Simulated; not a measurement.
# CdHgO2, PBE: a self-consistent calculation at fixed positions

Program: an electronic-structure code (development build), plane waves with its own PAW datasets. The cell matches entry 2002689 of the Crystallography Open Database, at 1.006 times its volume per atom.

## Input

Lengths are in Å, energies in eV and positions fractional. Keys for the starting density, mixing and convergence are left out.

```yaml
crystal:
  lattice:
    - [2.972605, 1.729552, 0.0]
    - [2.972605, -1.729552, 0.0]
    - [0.129476, 0.0, -5.886669]
  atoms:
    - { symbol: Cd, position: [0.0, 0.0, 0.0] }
    - { symbol: Hg, position: [0.5, 0.5, 0.5] }
    - { symbol: O, position: [0.3343, 0.3343, 0.2067] }
    - { symbol: O, position: [0.6657, 0.6657, 0.7933] }
kpoints:
  mp_grid: { grid: [6, 6, 3], shift: [0.0, 0.0, 0.5] }
magnetization:
  spin_polarized: false
scf:
  occupations: { method: fermi_dirac }
  lower_state_search: "off"
hamiltonian:
  pseudopotentials: { kind: paw }
  xc: pbe
basis:
  ecutwfc: 420
```

## Result

- Free energy: -23200.5053 eV per cell, -5800.1263 eV per atom (its zero depends on the PAW datasets)
- Energy extrapolated to zero smearing: -23200.5049 eV per cell
- Valence electrons: 52
- k-points at the start of the run: 34
- Spin: not polarised

Electrons near each atom are the smooth valence density's integral over a sphere (radii in Å: Cd 1.40, Hg 1.40, O 0.95). The spheres may overlap, only waves up to 11 Å⁻¹ are summed, and the values aren't ionic charges.

| Atom | Electrons |
|---|---|
| Cd 1 | 18.69 |
| Hg 2 | 18.76 |
| O 3 | 5.60 |
| O 4 | 5.60 |

Long-wave Fourier components of the smooth valence density, as its integral over the cell times exp(-iG·r), in electrons:

| h k l | d, Å | Re | Im |
|---|---|---|---|
| 0 0 1 | 5.887 | 3.37 | 0.00 |
| 0 1 0 | 2.990 | -3.47 | 0.00 |
| 1 0 0 | 2.990 | -3.47 | 0.00 |
| 1 1 0 | 2.972 | 21.4 | 0.00 |
| 0 0 2 | 2.943 | 18.0 | 0.00 |
| 0 1 1 | 2.678 | 15.7 | 0.00 |
| 1 0 1 | 2.678 | 15.7 | 0.00 |
| 1 1 1 | 2.677 | 6.99 | 0.00 |
| 0 1 -1 | 2.654 | 29.1 | 0.00 |
| 1 0 -1 | 2.654 | 29.1 | 0.00 |
| 1 1 -1 | 2.630 | -6.56 | 0.00 |
| 1 1 2 | 2.115 | 24.3 | 0.00 |
| 0 1 2 | 2.109 | 1.29 | 0.00 |
| 1 0 2 | 2.109 | 1.29 | 0.00 |

This state isn't known to be the ground state.
